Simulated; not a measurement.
# Zn3Sc3, PBE: a self-consistent calculation at fixed positions

Program: an electronic-structure code (development build), plane waves with its own PAW datasets. The cell is a slab in vacuum. It was generated, and needn't be a real material.

## Input

Lengths are in Å, energies in eV and positions fractional. Keys for the starting density, mixing and convergence are left out.

```yaml
crystal:
  lattice:
    - [3.362157, 0.0, 0.0]
    - [-0.003629, -3.242286, 0.0]
    - [0.0, 0.0, 25.42503643]
  atoms:
    - { symbol: Zn, position: [0.504847, 0.46987, 0.4083039] }
    - { symbol: Zn, position: [0.523268, 0.455686, 0.53353159] }
    - { symbol: Zn, position: [0.558688, 0.45138, 0.66568386] }
    - { symbol: Sc, position: [0.98237, 0.008536, 0.33431614] }
    - { symbol: Sc, position: [0.071783, 0.966694, 0.47242842] }
    - { symbol: Sc, position: [0.102243, 0.932575, 0.603297] }
kpoints:
  mp_grid: { grid: [5, 6, 1], shift: [0.5, 0.5, 0.0] }
magnetization:
  spin_polarized: false
scf:
  occupations: { method: fermi_dirac, width: 0.0284 }
  lower_state_search: "off"
hamiltonian:
  pseudopotentials: { kind: paw }
  xc: pbe
efield:
  axis: 3
  dipole_correction: true
basis:
  ecutwfc: 420
```

## Result

- Free energy: -16364.4481 eV per cell, -2727.4080 eV per atom (its zero depends on the PAW datasets)
- Energy extrapolated to zero smearing: -16364.4356 eV per cell
- Valence electrons: 69
- k-points at the start of the run: 15
- Spin: not polarised

Electrons near each atom are the smooth valence density's integral over a sphere (radii in Å: Zn 1.40, Sc 1.40). The spheres may overlap, only waves up to 11 Å⁻¹ are summed, and the values aren't ionic charges.

| Atom | Electrons |
|---|---|
| Zn 1 | 11.31 |
| Zn 2 | 11.39 |
| Zn 3 | 11.08 |
| Sc 4 | 9.34 |
| Sc 5 | 9.60 |
| Sc 6 | 9.56 |

Long-wave Fourier components of the smooth valence density, as its integral over the cell times exp(-iG·r), in electrons:

| h k l | d, Å | Re | Im |
|---|---|---|---|
| 0 0 1 | 25.425 | -52.6 | 1.60 |
| 0 0 2 | 12.713 | 17.4 | -1.66 |
| 0 0 3 | 8.475 | 8.96 | -0.18 |
| 0 0 4 | 6.356 | -11.5 | 2.39 |
| 0 0 5 | 5.085 | -1.00 | -2.60 |
| 0 0 6 | 4.237 | 9.71 | -0.13 |
| 0 0 7 | 3.632 | -5.47 | 4.16 |
| 1 0 0 | 3.362 | -7.79 | -1.67 |
| 1 0 1 | 3.333 | 6.28 | -4.80 |
| 1 0 -1 | 3.333 | 6.79 | 10.3 |
| 1 0 2 | 3.250 | -4.11 | 0.82 |
| 1 0 -2 | 3.250 | -3.10 | -9.75 |
| 0 1 0 | 3.242 | -6.28 | -2.90 |
| 0 1 1 | 3.216 | 5.25 | -5.49 |

This state isn't known to be the ground state.
